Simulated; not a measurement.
# Cs2MoCl6, PBE: a self-consistent calculation at fixed positions

Program: an electronic-structure code (development build), plane waves with its own PAW datasets. The cell matches entry 8102884 of the Crystallography Open Database, at 1.013 times its volume per atom.

## Input

Lengths are in Å, energies in eV and positions fractional. Keys for the starting density, mixing and convergence are left out.

```yaml
crystal:
  lattice:
    - [0.0, 5.128037, 5.128037]
    - [5.128037, 0.0, 5.128037]
    - [5.128037, 5.128037, 0.0]
  atoms:
    - { symbol: Cs, position: [0.25, 0.25, 0.25] }
    - { symbol: Cs, position: [0.75, 0.75, 0.75] }
    - { symbol: Mo, position: [0.0, 0.0, 0.0] }
    - { symbol: Cl, position: [0.2306, 0.7694, 0.2306] }
    - { symbol: Cl, position: [0.2306, 0.7694, 0.7694] }
    - { symbol: Cl, position: [0.7694, 0.2306, 0.7694] }
    - { symbol: Cl, position: [0.7694, 0.2306, 0.2306] }
    - { symbol: Cl, position: [0.2306, 0.2306, 0.7694] }
    - { symbol: Cl, position: [0.7694, 0.7694, 0.2306] }
kpoints:
  mp_grid: { grid: [3, 3, 3], shift: [0.0, 0.0, 0.0] }
magnetization:
  spin_polarized: false
scf:
  occupations: { method: fermi_dirac }
  lower_state_search: "off"
hamiltonian:
  pseudopotentials: { kind: paw }
  xc: pbe
basis:
  ecutwfc: 420
```

## Result

- Free energy: -22787.3976 eV per cell, -2531.9331 eV per atom (its zero depends on the PAW datasets)
- Energy extrapolated to zero smearing: -22787.2316 eV per cell
- Valence electrons: 74
- k-points at the start of the run: 4
- Spin: not polarised

Electrons near each atom are the smooth valence density's integral over a sphere (radii in Å: Cs 1.40, Mo 1.40, Cl 1.28). The spheres may overlap, only waves up to 11 Å⁻¹ are summed, and the values aren't ionic charges.

| Atom | Electrons |
|---|---|
| Cs 1 | 6.69 |
| Cs 2 | 6.69 |
| Mo 3 | 12.67 |
| Cl 4 | 6.25 |
| Cl 5 | 6.25 |
| Cl 6 | 6.25 |
| Cl 7 | 6.25 |
| Cl 8 | 6.25 |
| Cl 9 | 6.25 |

Long-wave Fourier components of the smooth valence density, as its integral over the cell times exp(-iG·r), in electrons:

| h k l | d, Å | Re | Im |
|---|---|---|---|
| 0 0 1 | 5.921 | 15.9 | 0.00 |
| 0 1 0 | 5.921 | 15.9 | 0.00 |
| 1 0 0 | 5.921 | 15.9 | 0.00 |
| 1 1 1 | 5.921 | 15.9 | 0.00 |
| 0 1 1 | 5.128 | 10.6 | 0.00 |
| 1 0 1 | 5.128 | 10.6 | 0.00 |
| 1 1 0 | 5.128 | 10.6 | 0.00 |
| 1 2 1 | 3.626 | 8.90 | 0.00 |
| 2 1 1 | 3.626 | 8.90 | 0.00 |
| 0 1 -1 | 3.626 | 8.90 | 0.00 |
| 1 0 -1 | 3.626 | 8.90 | 0.00 |
| 1 1 2 | 3.626 | 8.90 | 0.00 |
| 1 -1 0 | 3.626 | 8.90 | 0.00 |
| 1 2 2 | 3.092 | 6.95 | 0.00 |

This state isn't known to be the ground state.
